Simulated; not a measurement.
# SiB2Co3, PBE: a self-consistent calculation at fixed positions

Program: an electronic-structure code (development build), plane waves with its own PAW datasets. The cell is a known structure type with other elements put in, then strained and with its atoms displaced. It was generated, and needn't be a real material.

## Input

Lengths are in Å, energies in eV and positions fractional. Keys for the starting density, mixing and convergence are left out.

```yaml
crystal:
  lattice:
    - [2.243343, 4.04969, 0.138593]
    - [-2.242396, 4.049143, 0.055591]
    - [0.049713, 0.067148, 2.877196]
  atoms:
    - { symbol: Si, position: [0.006015, 0.020293, 0.963695] }
    - { symbol: B, position: [0.352215, 0.330464, 0.96038] }
    - { symbol: B, position: [0.656764, 0.669898, 0.989472] }
    - { symbol: Co, position: [0.505547, 0.497169, 0.498748] }
    - { symbol: Co, position: [0.523925, 0.966682, 0.467952] }
    - { symbol: Co, position: [0.997353, 0.488676, 0.495437] }
kpoints:
  mp_grid: { grid: [5, 5, 6], shift: [0.0, 0.0, 0.0] }
magnetization:
  spin_polarized: false
scf:
  occupations: { method: fermi_dirac }
  lower_state_search: "off"
hamiltonian:
  pseudopotentials: { kind: paw }
  xc: pbe
basis:
  ecutwfc: 420
```

## Result

- Free energy: -16324.5442 eV per cell, -2720.7574 eV per atom (its zero depends on the PAW datasets)
- Energy extrapolated to zero smearing: -16324.4949 eV per cell
- Valence electrons: 61
- k-points at the start of the run: 76
- Spin: not polarised

Electrons near each atom are the smooth valence density's integral over a sphere (radii in Å: Si 1.40, B 1.15, Co 1.39). The spheres may overlap, only waves up to 11 Å⁻¹ are summed, and the values aren't ionic charges.

| Atom | Electrons |
|---|---|
| Si 1 | 3.36 |
| B 2 | 3.43 |
| B 3 | 3.82 |
| Co 4 | 18.19 |
| Co 5 | 18.28 |
| Co 6 | 18.11 |

Long-wave Fourier components of the smooth valence density, as its integral over the cell times exp(-iG·r), in electrons:

| h k l | d, Å | Re | Im |
|---|---|---|---|
| 1 1 0 | 4.046 | -14.0 | -2.64 |
| 0 1 0 | 3.924 | -14.5 | 1.48 |
| 1 0 0 | 3.920 | -14.4 | 2.86 |
| 0 0 1 | 2.873 | -33.4 | -2.28 |
| 1 1 1 | 2.397 | 10.0 | 4.14 |
| 1 0 1 | 2.380 | 10.5 | -0.26 |
| 0 1 -1 | 2.328 | 10.1 | 0.59 |
| 1 2 0 | 2.312 | -8.60 | -1.36 |
| 2 1 0 | 2.310 | -8.82 | -1.72 |
| 0 1 1 | 2.309 | 11.2 | -3.05 |
| 1 1 -1 | 2.292 | 10.2 | -0.62 |
| 1 0 -1 | 2.260 | 9.11 | -3.83 |
| 1 -1 0 | 2.242 | -8.09 | 3.74 |
| 2 2 0 | 2.023 | 28.1 | 2.60 |

This state isn't known to be the ground state.
